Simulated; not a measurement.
# O6Cu3LuBa2, a composed functional: a self-consistent calculation at fixed positions

Program: an electronic-structure code (development build), plane waves with its own PAW datasets. The cell matches entry 1534028 of the Crystallography Open Database, at 1.009 times its volume per atom.

## Input

Lengths are in Å, energies in eV and positions fractional. Keys for the starting density, mixing and convergence are left out.

```yaml
crystal:
  lattice:
    - [3.851089, 0.0, 0.0]
    - [0.0, 3.851089, 0.0]
    - [0.0, 0.0, 11.875502]
  atoms:
    - { symbol: O, position: [0.0, 0.0, 0.1521] }
    - { symbol: O, position: [0.0, 0.0, 0.8479] }
    - { symbol: Cu, position: [0.0, 0.0, 0.3636] }
    - { symbol: Cu, position: [0.0, 0.0, 0.6364] }
    - { symbol: Lu, position: [0.5, 0.5, 0.5] }
    - { symbol: Ba, position: [0.5, 0.5, 0.1957] }
    - { symbol: Ba, position: [0.5, 0.5, 0.8043] }
    - { symbol: Cu, position: [0.0, 0.0, 0.0] }
    - { symbol: O, position: [0.0, 0.5, 0.3816] }
    - { symbol: O, position: [0.5, 0.0, 0.3816] }
    - { symbol: O, position: [0.0, 0.5, 0.6184] }
    - { symbol: O, position: [0.5, 0.0, 0.6184] }
kpoints:
  mp_grid: { grid: [5, 5, 2], shift: [0.0, 0.0, 0.5] }
magnetization:
  spin_polarized: false
scf:
  occupations: { method: fermi_dirac, width: 0.1393 }
  lower_state_search: "off"
hamiltonian:
  pseudopotentials: { kind: paw }
  xc: { exchange: pbe, correlation: none }
basis:
  ecutwfc: 420
```

## Result

- Free energy: -49478.4425 eV per cell, -4123.2035 eV per atom (its zero depends on the PAW datasets)
- Energy extrapolated to zero smearing: -49478.3681 eV per cell
- Valence electrons: 138
- k-points at the start of the run: 6
- Spin: not polarised

Electrons near each atom are the smooth valence density's integral over a sphere (radii in Å: O 0.95, Cu 1.40, Lu 1.40, Ba 1.40). The spheres may overlap, only waves up to 11 Å⁻¹ are summed, and the values aren't ionic charges.

| Atom | Electrons |
|---|---|
| O 1 | 5.65 |
| O 2 | 5.65 |
| Cu 3 | 19.19 |
| Cu 4 | 19.19 |
| Lu 5 | 22.93 |
| Ba 6 | 7.39 |
| Ba 7 | 7.39 |
| Cu 8 | 19.15 |
| O 9 | 5.72 |
| O 10 | 5.72 |
| O 11 | 5.72 |
| O 12 | 5.72 |

Long-wave Fourier components of the smooth valence density, as its integral over the cell times exp(-iG·r), in electrons:

| h k l | d, Å | Re | Im |
|---|---|---|---|
| 0 0 1 | 11.876 | -34.3 | 0.00 |
| 0 0 2 | 5.938 | 21.4 | 0.00 |
| 0 0 3 | 3.958 | 17.1 | 0.00 |
| 0 1 0 | 3.851 | 28.6 | 0.00 |
| 1 0 0 | 3.851 | 28.6 | 0.00 |
| 0 1 1 | 3.663 | 17.0 | 0.00 |
| 0 1 -1 | 3.663 | 17.0 | 0.00 |
| 1 0 1 | 3.663 | 17.0 | 0.00 |
| 1 0 -1 | 3.663 | 17.0 | 0.00 |
| 0 1 2 | 3.231 | -4.26 | 0.00 |
| 0 1 -2 | 3.231 | -4.26 | 0.00 |
| 1 0 2 | 3.231 | -4.26 | 0.00 |
| 1 0 -2 | 3.231 | -4.26 | 0.00 |
| 0 0 4 | 2.969 | -19.4 | 0.00 |

This state isn't known to be the ground state.
